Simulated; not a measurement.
# Dy4Pt4Si4, PBE: a self-consistent calculation at fixed positions

Program: an electronic-structure code (development build), plane waves with its own PAW datasets. The cell is a slab in vacuum. It was generated, and needn't be a real material.

## Input

Lengths are in Å, energies in eV and positions fractional. Keys for the starting density, mixing and convergence are left out.

```yaml
crystal:
  lattice:
    - [7.423458, 0.0, 0.0]
    - [-0.033414, 6.964832, 0.0]
    - [0.0, 0.0, 16.619776]
  atoms:
    - { symbol: Dy, position: [0.709456, 0.022551, 0.062433] }
    - { symbol: Dy, position: [0.201355, 0.474057, 0.191197] }
    - { symbol: Dy, position: [0.794843, 0.509407, 0.063054] }
    - { symbol: Dy, position: [0.289262, 0.982653, 0.195341] }
    - { symbol: Pt, position: [0.087531, 0.199339, 0.057157] }
    - { symbol: Pt, position: [0.593903, 0.295218, 0.187868] }
    - { symbol: Pt, position: [0.418629, 0.685895, 0.065532] }
    - { symbol: Pt, position: [0.910875, 0.809262, 0.190264] }
    - { symbol: Si, position: [0.440045, 0.310207, 0.064933] }
    - { symbol: Si, position: [0.9275, 0.194644, 0.195866] }
    - { symbol: Si, position: [0.038826, 0.804817, 0.062439] }
    - { symbol: Si, position: [0.569752, 0.694176, 0.198214] }
kpoints:
  mp_grid: { grid: [3, 3, 1], shift: [0.0, 0.0, 0.0] }
magnetization:
  spin_polarized: false
scf:
  occupations: { method: fermi_dirac }
  lower_state_search: "off"
hamiltonian:
  pseudopotentials: { kind: paw }
  xc: pbe
basis:
  ecutwfc: 420
```

## Result

- Free energy: -95045.9736 eV per cell, -7920.4978 eV per atom (its zero depends on the PAW datasets)
- Energy extrapolated to zero smearing: -95044.3837 eV per cell
- Valence electrons: 168
- k-points at the start of the run: 5
- Spin: not polarised

Electrons near each atom are the smooth valence density's integral over a sphere (radii in Å: Dy 1.40, Pt 1.40, Si 1.40). The spheres may overlap, only waves up to 11 Å⁻¹ are summed, and the values aren't ionic charges.

| Atom | Electrons |
|---|---|
| Dy 1 | 17.95 |
| Dy 2 | 17.92 |
| Dy 3 | 17.96 |
| Dy 4 | 17.89 |
| Pt 5 | 16.89 |
| Pt 6 | 17.04 |
| Pt 7 | 16.93 |
| Pt 8 | 17.03 |
| Si 9 | 3.39 |
| Si 10 | 3.25 |
| Si 11 | 3.34 |
| Si 12 | 3.19 |

Long-wave Fourier components of the smooth valence density, as the integral over the cell of the density times exp(-iG·r), in electrons:

| h k l | d, Å | Re | Im |
|---|---|---|---|
| 0 0 1 | 16.620 | 105 | -108 |
| 0 0 2 | 8.310 | -2.64 | -106 |
| 1 0 0 | 7.423 | 1.58 | 2.18 |
| 0 1 0 | 6.965 | -0.07 | -3.37 |
| 1 0 1 | 6.778 | -5.65 | 9.42 |
| 1 0 -1 | 6.778 | 7.60 | 10.6 |
| 0 1 1 | 6.424 | -2.43 | -3.46 |
| 0 1 -1 | 6.424 | 0.04 | -2.25 |
| 0 0 3 | 5.540 | -35.6 | -33.1 |
| 1 0 2 | 5.536 | 3.17 | 21.2 |
| 1 0 -2 | 5.536 | -2.69 | 21.1 |
| 0 1 2 | 5.338 | -3.79 | -0.40 |
| 0 1 -2 | 5.338 | -0.56 | -2.99 |
| 1 -1 0 | 5.091 | 2.97 | 1.31 |

This state isn't known to be the ground state. Spin polarisation was switched off, and a magnetic state may lie much lower.
